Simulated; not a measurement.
# Ho7, r2SCAN: a self-consistent calculation at fixed positions

Program: an electronic-structure code (development build), plane waves with its own PAW datasets. The cell is a crystal's, with a point defect. It was generated, and needn't be a real material.

## Input

Lengths are in Å, energies in eV and positions fractional. Keys for the starting density, mixing and convergence are left out.

```yaml
crystal:
  lattice:
    - [3.684416, 6.343854, 0.05262]
    - [-3.648153, 6.322919, 0.049953]
    - [0.002115, 0.046975, 5.756583]
  atoms:
    - { symbol: Ho, position: [0.17272, 0.161982, 0.238424] }
    - { symbol: Ho, position: [0.179471, 0.659415, 0.264461] }
    - { symbol: Ho, position: [0.667178, 0.186442, 0.267748] }
    - { symbol: Ho, position: [0.672164, 0.67886, 0.238312] }
    - { symbol: Ho, position: [0.328808, 0.830579, 0.755308] }
    - { symbol: Ho, position: [0.820594, 0.330667, 0.755242] }
    - { symbol: Ho, position: [0.850008, 0.825619, 0.771525] }
kpoints:
  mp_grid: { grid: [3, 3, 3], shift: [0.5, 0.0, 0.0] }
magnetization:
  spin_polarized: false
scf:
  occupations: { method: fermi_dirac, width: 0.0119 }
hamiltonian:
  pseudopotentials: { kind: paw }
  xc: r2scan
basis:
  ecutwfc: 500
```

## Result

- Free energy: -79291.6404 eV per cell, -11327.3772 eV per atom (its zero depends on the PAW datasets)
- Energy extrapolated to zero smearing: -79291.5964 eV per cell
- Valence electrons: 147
- k-points at the start of the run: 14
- Spin: not polarised

Electrons near each atom are the smooth valence density's integral over a sphere (radii in Å: Ho 1.40). The spheres may overlap, only waves up to 11 Å⁻¹ are summed, and the values aren't ionic charges.

| Atom | Electrons |
|---|---|
| Ho 1 | 18.86 |
| Ho 2 | 18.86 |
| Ho 3 | 18.87 |
| Ho 4 | 18.89 |
| Ho 5 | 18.87 |
| Ho 6 | 18.87 |
| Ho 7 | 18.87 |

Long-wave Fourier components of the smooth valence density, as its integral over the cell times exp(-iG·r), in electrons:

| h k l | d, Å | Re | Im |
|---|---|---|---|
| 1 0 0 | 6.362 | 8.75 | 14.8 |
| 1 1 0 | 6.333 | 13.1 | -14.6 |
| 0 1 0 | 6.330 | 7.42 | 16.0 |
| 0 0 1 | 5.756 | 2.66 | -18.1 |
| 1 1 1 | 4.294 | 8.38 | 6.76 |
| 1 0 1 | 4.287 | -12.5 | 11.4 |
| 0 1 1 | 4.275 | -13.5 | 10.7 |
| 1 0 -1 | 4.250 | 15.5 | -8.24 |
| 0 1 -1 | 4.243 | 15.9 | -5.77 |
| 1 1 -1 | 4.225 | -15.6 | -13.9 |
| 2 1 0 | 3.668 | -15.1 | 2.71 |
| 1 -1 0 | 3.666 | -15.0 | -3.76 |
| 1 2 0 | 3.650 | -15.6 | -7.66 |
| 2 0 0 | 3.181 | -52.3 | -9.96 |

This state isn't known to be the ground state.
